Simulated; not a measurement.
# Ge2Y2Au2, r2SCAN: a self-consistent calculation at fixed positions

Program: an electronic-structure code (development build), plane waves with its own PAW datasets. The cell is a known structure type with other elements put in, then strained and with its atoms displaced. It was generated, and needn't be a real material.

## Input

Lengths are in Å, energies in eV and positions fractional. Keys for the starting density, mixing and convergence are left out.

```yaml
crystal:
  lattice:
    - [2.198061, 3.803196, -0.011123]
    - [-2.198459, 3.803426, -0.041724]
    - [0.048671, -0.048527, 6.984651]
  atoms:
    - { symbol: Ge, position: [0.691585, 0.642444, 0.47321] }
    - { symbol: Ge, position: [0.342426, 0.35313, 0.975843] }
    - { symbol: "Y", position: [0.033617, 0.983981, 0.285615] }
    - { symbol: "Y", position: [0.983514, 0.016023, 0.745945] }
    - { symbol: Au, position: [0.633235, 0.680967, 0.084816] }
    - { symbol: Au, position: [0.337387, 0.25079, 0.579348] }
kpoints:
  mp_grid: { grid: [5, 5, 3], shift: [0.0, 0.5, 0.0] }
magnetization:
  spin_polarized: false
scf:
  occupations: { method: fermi_dirac }
  lower_state_search: "off"
hamiltonian:
  pseudopotentials: { kind: paw }
  xc: r2scan
basis:
  ecutwfc: 500
```

## Result

- Free energy: -42656.2752 eV per cell, -7109.3792 eV per atom (its zero depends on the PAW datasets)
- Energy extrapolated to zero smearing: -42656.2675 eV per cell
- Valence electrons: 88
- k-points at the start of the run: 38
- Spin: not polarised

Electrons near each atom are the smooth valence density's integral over a sphere (radii in Å: Ge 1.40, Y 1.40, Au 1.40). The spheres may overlap, only waves up to 11 Å⁻¹ are summed, and the values aren't ionic charges.

| Atom | Electrons |
|---|---|
| Ge 1 | 13.38 |
| Ge 2 | 13.18 |
| Y 3 | 9.01 |
| Y 4 | 9.06 |
| Au 5 | 18.11 |
| Au 6 | 18.28 |

Long-wave Fourier components of the smooth valence density, as the integral over the cell of the density times exp(-iG·r), in electrons:

| h k l | d, Å | Re | Im |
|---|---|---|---|
| 0 0 1 | 6.984 | -2.52 | -0.51 |
| 1 0 0 | 3.806 | -13.5 | -1.17 |
| 0 1 0 | 3.806 | -6.15 | -1.48 |
| 1 1 0 | 3.803 | -13.3 | -5.41 |
| 0 0 2 | 3.492 | 21.8 | -13.7 |
| 0 1 -1 | 3.369 | -21.8 | 2.16 |
| 1 1 -1 | 3.360 | 18.4 | 4.63 |
| 1 0 1 | 3.349 | 6.29 | 1.21 |
| 1 0 -1 | 3.335 | -16.0 | -1.15 |
| 1 1 1 | 3.321 | -7.37 | 0.37 |
| 0 1 1 | 3.316 | 9.95 | 8.07 |
| 0 1 -2 | 2.598 | -19.8 | -3.14 |
| 1 1 -2 | 2.590 | -18.4 | -10.4 |
| 1 0 2 | 2.580 | -22.6 | 9.45 |

This state isn't known to be the ground state.
